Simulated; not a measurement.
# InLaAg2, HSE06 with spin-orbit coupling: a self-consistent calculation at fixed positions

Program: an electronic-structure code (development build), plane waves with its own PAW datasets. The cell is a known structure type with other elements put in, at an estimated volume. It was generated, and needn't be a real material.

## Input

Lengths are in Å, energies in eV and positions fractional. Keys for the starting density, mixing and convergence are left out.

```yaml
crystal:
  lattice:
    - [0.0, 3.568419, 3.568419]
    - [3.568419, 0.0, 3.568419]
    - [3.568419, 3.568419, 0.0]
  atoms:
    - { symbol: In, position: [0.0, 0.0, 0.0] }
    - { symbol: La, position: [0.5, 0.5, 0.5] }
    - { symbol: Ag, position: [0.25, 0.25, 0.25] }
    - { symbol: Ag, position: [0.75, 0.75, 0.75] }
kpoints:
  mp_grid: { grid: [3, 3, 3], shift: [0, 0, 0] }
magnetization:
  noncollinear: true
  spin_orbit: true
scf:
  occupations: { method: fermi_dirac }
hamiltonian:
  pseudopotentials: { kind: paw_fr }
  xc: hse06
basis:
  ecutwfc: 420
```

## Result

The hybrid ran on the mesh above. Its free energy and density were then corrected to a 5×5×5 mesh, by adding the change that a PBE run showed between the two meshes.

- Free energy: -27040.2283 eV per cell, -6760.0571 eV per atom (its zero depends on the PAW datasets)
- Valence electrons: 62
- k-points at the start of the run: 4
- Spin: spinor wavefunctions, with every site's spin moment under 0.01 μB

Electrons near each atom are the smooth valence density's integral over a sphere (radii in Å: In 1.40, La 1.40, Ag 1.40). The spheres may overlap, only waves up to 11 Å⁻¹ are summed, and the values aren't ionic charges.

| Atom | Electrons |
|---|---|
| In 1 | 11.46 |
| La 2 | 8.22 |
| Ag 3 | 18.14 |
| Ag 4 | 18.14 |

Long-wave Fourier components of the smooth valence density, as its integral over the cell times exp(-iG·r), in electrons:

| h k l | d, Å | Re | Im |
|---|---|---|---|
| 0 0 1 | 4.120 | 3.42 | 0.00 |
| 0 1 0 | 4.120 | 3.42 | 0.00 |
| 1 0 0 | 4.120 | 3.42 | 0.00 |
| 1 1 1 | 4.120 | 3.42 | 0.00 |
| 0 1 1 | 3.568 | -14.5 | 0.00 |
| 1 0 1 | 3.568 | -14.5 | 0.00 |
| 1 1 0 | 3.568 | -14.5 | 0.00 |
| 0 1 -1 | 2.523 | 31.0 | 0.00 |
| 1 0 -1 | 2.523 | 31.0 | 0.00 |
| 1 1 2 | 2.523 | 31.0 | 0.00 |
| 1 2 1 | 2.523 | 31.0 | 0.00 |
| 1 -1 0 | 2.523 | 31.0 | 0.00 |
| 2 1 1 | 2.523 | 31.0 | 0.00 |
| 0 1 2 | 2.152 | 3.39 | 0.00 |

This state isn't known to be the ground state.
